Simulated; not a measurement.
# Cu4Fe4Se7, a composed functional: a self-consistent calculation at fixed positions

Program: an electronic-structure code (development build), plane waves with its own PAW datasets. The cell is a crystal's, with a point defect. It was generated, and needn't be a real material.

## Input

Lengths are in Å, energies in eV and positions fractional. Keys for the starting density, mixing and convergence are left out.

```yaml
crystal:
  lattice:
    - [5.745965, -0.033602, 0.071205]
    - [-0.033602, 5.615748, -0.059993]
    - [0.142268, -0.119866, 11.573175]
  atoms:
    - { symbol: Cu, position: [0.037775, 0.951424, 0.963936] }
    - { symbol: Cu, position: [0.021479, 0.015892, 0.487095] }
    - { symbol: Cu, position: [0.040416, 0.980991, 0.255127] }
    - { symbol: Cu, position: [0.004053, 0.981156, 0.732646] }
    - { symbol: Fe, position: [0.008953, 0.483688, 0.982168] }
    - { symbol: Fe, position: [0.461133, 0.944051, 0.998857] }
    - { symbol: Fe, position: [0.001997, 0.517629, 0.489263] }
    - { symbol: Fe, position: [0.511489, 0.98848, 0.493487] }
    - { symbol: Se, position: [0.254063, 0.250062, 0.101881] }
    - { symbol: Se, position: [0.264665, 0.722334, 0.877965] }
    - { symbol: Se, position: [0.706744, 0.783108, 0.121004] }
    - { symbol: Se, position: [0.210463, 0.741618, 0.361294] }
    - { symbol: Se, position: [0.290785, 0.269321, 0.617526] }
    - { symbol: Se, position: [0.737694, 0.287064, 0.367786] }
    - { symbol: Se, position: [0.72024, 0.804645, 0.616081] }
kpoints:
  mp_grid: { grid: [3, 3, 2], shift: [0.5, 0.0, 0.0] }
magnetization:
  spin_polarized: false
scf:
  occupations: { method: cold, width: 0.0738 }
  lower_state_search: "off"
hamiltonian:
  pseudopotentials: { kind: paw }
  xc: { exchange: r2scan, correlation: pbesol }
total_charge: -2
basis:
  ecutwfc: 500
```

## Result

- Free energy: -82869.6925 eV per cell, -5524.6462 eV per atom (its zero depends on the PAW datasets)
- Energy extrapolated to zero smearing: -82869.6928 eV per cell
- Valence electrons: 254
- k-points at the start of the run: 10
- Spin: not polarised

Electrons near each atom are the smooth valence density's integral over a sphere (radii in Å: Cu 1.40, Fe 1.40, Se 1.40). The spheres may overlap, only waves up to 11 Å⁻¹ are summed, and the values aren't ionic charges.

| Atom | Electrons |
|---|---|
| Cu 1 | 18.88 |
| Cu 2 | 18.61 |
| Cu 3 | 18.66 |
| Cu 4 | 18.34 |
| Fe 5 | 15.40 |
| Fe 6 | 15.93 |
| Fe 7 | 15.50 |
| Fe 8 | 15.63 |
| Se 9 | 15.16 |
| Se 10 | 15.61 |
| Se 11 | 15.09 |
| Se 12 | 15.47 |
| Se 13 | 15.07 |
| Se 14 | 15.05 |
| Se 15 | 15.30 |

Long-wave Fourier components of the smooth valence density, as its integral over the cell times exp(-iG·r), in electrons:

| h k l | d, Å | Re | Im |
|---|---|---|---|
| 0 0 1 | 11.569 | -11.7 | -9.08 |
| 0 0 2 | 5.784 | 60.1 | 0.48 |
| 1 0 0 | 5.744 | 59.7 | -28.8 |
| 0 1 0 | 5.614 | 67.3 | 26.9 |
| 1 0 1 | 5.196 | 3.74 | -19.0 |
| 1 0 -1 | 5.096 | -11.0 | -18.7 |
| 0 1 -1 | 5.093 | 4.68 | 14.0 |
| 0 1 1 | 5.010 | -11.5 | 18.9 |
| 1 0 2 | 4.127 | 12.0 | 14.3 |
| 0 1 -2 | 4.071 | 13.3 | 8.79 |
| 1 -1 0 | 4.038 | 20.2 | -5.84 |
| 1 0 -2 | 4.027 | -17.5 | -27.4 |
| 1 1 0 | 3.992 | 1.99 | -0.47 |
| 0 1 2 | 3.987 | -16.1 | -6.41 |

This state isn't known to be the ground state.
